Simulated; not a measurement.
# La3Tl, HSE06 with spin-orbit coupling: a self-consistent calculation at fixed positions

Program: an electronic-structure code (development build), plane waves with its own PAW datasets. The cell is strained, with displaced atoms. It was generated, and needn't be a real material.

## Input

Lengths are in Å, energies in eV and positions fractional. Keys for the starting density, mixing and convergence are left out.

```yaml
crystal:
  lattice:
    - [5.219346, 0.150573, 0.004943]
    - [0.150573, 4.894206, 0.235644]
    - [0.004943, 0.235644, 5.14373]
  atoms:
    - { symbol: La, position: [0.027312, 0.505275, 0.482182] }
    - { symbol: La, position: [0.471203, 0.989172, 0.473668] }
    - { symbol: La, position: [0.519508, 0.370573, 0.958565] }
    - { symbol: Tl, position: [0.99792, 0.928337, 0.041964] }
kpoints:
  mp_grid: { grid: [2, 2, 2], shift: [0, 0, 0] }
magnetization:
  noncollinear: true
  spin_orbit: true
scf:
  occupations: { method: fermi_dirac }
hamiltonian:
  pseudopotentials: { kind: paw_fr }
  xc: hse06
basis:
  ecutwfc: 420
```

## Result

The hybrid ran on the mesh above. Its free energy and density were then corrected to a 4×4×4 mesh, by adding the change that a PBE run showed between the two meshes.

- Free energy: -30216.3329 eV per cell, -7554.0832 eV per atom (its zero depends on the PAW datasets)
- Valence electrons: 46
- k-points at the start of the run: 8
- Spin: spinor wavefunctions, with every site's spin moment under 0.01 μB

Electrons near each atom are the smooth valence density's integral over a sphere (radii in Å: La 1.40, Tl 1.40). The spheres may overlap, only waves up to 11 Å⁻¹ are summed, and the values aren't ionic charges.

| Atom | Electrons |
|---|---|
| La 1 | 8.27 |
| La 2 | 8.32 |
| La 3 | 8.28 |
| Tl 4 | 11.45 |

Long-wave Fourier components of the smooth valence density, as its integral over the cell times exp(-iG·r), in electrons:

| h k l | d, Å | Re | Im |
|---|---|---|---|
| 1 0 0 | 5.212 | 2.90 | -1.60 |
| 0 0 1 | 5.126 | 2.41 | -2.90 |
| 0 1 0 | 4.872 | 4.11 | -0.11 |
| 0 1 1 | 3.709 | 5.94 | -3.94 |
| 1 1 0 | 3.670 | 1.31 | 6.96 |
| 1 0 -1 | 3.659 | 3.47 | 5.77 |
| 1 0 1 | 3.651 | 2.65 | -0.68 |
| 1 -1 0 | 3.458 | 0.50 | -7.20 |
| 0 1 -1 | 3.377 | 1.91 | 2.45 |
| 1 1 1 | 3.086 | 17.2 | 6.05 |
| 1 -1 -1 | 2.962 | 15.6 | -5.91 |
| 1 1 -1 | 2.891 | 15.3 | 5.08 |
| 1 -1 1 | 2.780 | 14.0 | -5.30 |
| 2 0 0 | 2.606 | 14.3 | -0.48 |

This state isn't known to be the ground state.
